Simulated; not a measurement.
# Ni2Si2O7, PBE: a self-consistent calculation at fixed positions

Program: an electronic-structure code (development build), plane waves with its own PAW datasets. The cell is a known structure type with other elements put in, then strained and with its atoms displaced. It was generated, and needn't be a real material.

## Input

Lengths are in Å, energies in eV and positions fractional. Keys for the starting density, mixing and convergence are left out.

```yaml
crystal:
  lattice:
    - [3.192201, 4.091027, 0.043103]
    - [3.264167, -4.146186, 0.036616]
    - [0.847531, -0.011043, -4.299207]
  atoms:
    - { symbol: Ni, position: [0.324789, 0.70762, 0.0213] }
    - { symbol: Ni, position: [0.69315, 0.307435, 0.000192] }
    - { symbol: Si, position: [0.238877, 0.214882, 0.571051] }
    - { symbol: Si, position: [0.76623, 0.779794, 0.410709] }
    - { symbol: O, position: [0.997949, 0.014894, 0.511631] }
    - { symbol: O, position: [0.404789, 0.40469, 0.275306] }
    - { symbol: O, position: [0.604254, 0.630546, 0.72808] }
    - { symbol: O, position: [0.39375, 0.053091, 0.774094] }
    - { symbol: O, position: [0.910813, 0.583758, 0.203645] }
    - { symbol: O, position: [0.610178, 0.918493, 0.225198] }
    - { symbol: O, position: [0.067167, 0.373865, 0.800467] }
kpoints:
  mp_grid: { grid: [4, 4, 4], shift: [0.5, 0.5, 0.5] }
magnetization:
  spin_polarized: false
scf:
  occupations: { method: fermi_dirac }
  lower_state_search: "off"
hamiltonian:
  pseudopotentials: { kind: paw }
  xc: pbe
basis:
  ecutwfc: 420
```

## Result

- Free energy: -16921.2629 eV per cell, -1538.2966 eV per atom (its zero depends on the PAW datasets)
- Energy extrapolated to zero smearing: -16921.1264 eV per cell
- Valence electrons: 86
- k-points at the start of the run: 32
- Spin: not polarised

Electrons near each atom are the smooth valence density's integral over a sphere (radii in Å: Ni 1.38, Si 1.40, O 0.95). The spheres may overlap, only waves up to 11 Å⁻¹ are summed, and the values aren't ionic charges.

| Atom | Electrons |
|---|---|
| Ni 1 | 17.75 |
| Ni 2 | 17.62 |
| Si 3 | 8.14 |
| Si 4 | 8.04 |
| O 5 | 6.05 |
| O 6 | 5.85 |
| O 7 | 5.83 |
| O 8 | 5.82 |
| O 9 | 5.70 |
| O 10 | 5.93 |
| O 11 | 5.68 |

Long-wave Fourier components of the smooth valence density, as its integral over the cell times exp(-iG·r), in electrons:

| h k l | d, Å | Re | Im |
|---|---|---|---|
| 0 1 0 | 5.069 | -10.2 | 0.62 |
| 1 0 0 | 4.989 | -14.5 | 1.82 |
| 0 0 1 | 4.309 | 25.0 | -1.83 |
| 1 -1 0 | 4.118 | -12.3 | 2.30 |
| 0 1 1 | 3.549 | -7.52 | 3.20 |
| 1 0 1 | 3.516 | -9.53 | 2.50 |
| 1 1 0 | 3.175 | 13.9 | -6.10 |
| 0 1 -1 | 3.070 | -18.8 | -2.03 |
| 1 0 -1 | 3.055 | -16.9 | -0.60 |
| 1 -1 -1 | 2.980 | -29.5 | -1.46 |
| 1 -1 1 | 2.974 | -28.1 | 1.05 |
| 1 1 1 | 2.811 | 30.0 | -4.83 |
| 1 -2 0 | 2.535 | 17.9 | 0.99 |
| 0 2 0 | 2.535 | -8.67 | 2.28 |

This state isn't known to be the ground state.
